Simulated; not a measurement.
# Ga6Nb2, PBE: a self-consistent calculation at fixed positions

Program: an electronic-structure code (development build), plane waves with its own PAW datasets. The cell is strained, with displaced atoms. It was generated, and needn't be a real material.

## Input

Lengths are in Å, energies in eV and positions fractional. Keys for the starting density, mixing and convergence are left out.

```yaml
crystal:
  lattice:
    - [-1.889682, 5.817149, 4.515484]
    - [3.857455, 0.026271, -0.000314]
    - [1.942225, 1.944549, -4.499853]
  atoms:
    - { symbol: Ga, position: [0.247468, 0.462488, 0.259239] }
    - { symbol: Ga, position: [0.760979, 0.529526, 0.653137] }
    - { symbol: Nb, position: [0.010902, 0.966513, 0.012173] }
    - { symbol: Nb, position: [0.489364, 0.046385, 0.535385] }
    - { symbol: Ga, position: [0.306013, 0.242824, 0.901709] }
    - { symbol: Ga, position: [0.913868, 0.221463, 0.382367] }
    - { symbol: Ga, position: [0.07863, 0.815739, 0.61285] }
    - { symbol: Ga, position: [0.622016, 0.782046, 0.082068] }
kpoints:
  mp_grid: { grid: [3, 5, 4], shift: [0.5, 0.5, 0.5] }
magnetization:
  spin_polarized: false
scf:
  occupations: { method: fermi_dirac }
  lower_state_search: "off"
hamiltonian:
  pseudopotentials: { kind: paw }
  xc: pbe
basis:
  ecutwfc: 420
```

## Result

- Free energy: -31800.9496 eV per cell, -3975.1187 eV per atom (its zero depends on the PAW datasets)
- Energy extrapolated to zero smearing: -31800.9109 eV per cell
- Valence electrons: 104
- k-points at the start of the run: 30
- Spin: not polarised

Electrons near each atom are the smooth valence density's integral over a sphere (radii in Å: Ga 1.40, Nb 1.40). The spheres may overlap, only waves up to 11 Å⁻¹ are summed, and the values aren't ionic charges.

| Atom | Electrons |
|---|---|
| Ga 1 | 12.38 |
| Ga 2 | 12.28 |
| Nb 3 | 11.50 |
| Nb 4 | 11.35 |
| Ga 5 | 12.25 |
| Ga 6 | 12.53 |
| Ga 7 | 12.70 |
| Ga 8 | 11.98 |

Long-wave Fourier components of the smooth valence density, as its integral over the cell times exp(-iG·r), in electrons:

| h k l | d, Å | Re | Im |
|---|---|---|---|
| 1 0 0 | 7.138 | 9.07 | -4.05 |
| 0 0 1 | 4.740 | -4.61 | 0.18 |
| 1 0 -1 | 4.504 | -2.71 | -6.77 |
| 2 0 0 | 3.569 | -0.79 | -2.09 |
| 1 0 1 | 3.559 | -9.06 | -7.45 |
| 1 -1 -1 | 3.546 | -7.67 | 9.32 |
| 0 1 0 | 3.546 | 4.39 | -2.06 |
| 0 1 1 | 3.409 | -0.86 | 6.98 |
| 1 -1 0 | 3.373 | 13.4 | -1.27 |
| 2 0 -1 | 3.273 | -7.73 | -5.10 |
| 1 1 0 | 3.009 | -7.33 | -1.11 |
| 2 -1 -1 | 2.985 | -17.6 | -12.7 |
| 1 1 1 | 2.754 | -5.84 | 0.29 |
| 2 -1 0 | 2.717 | 2.55 | -11.2 |

This state isn't known to be the ground state.
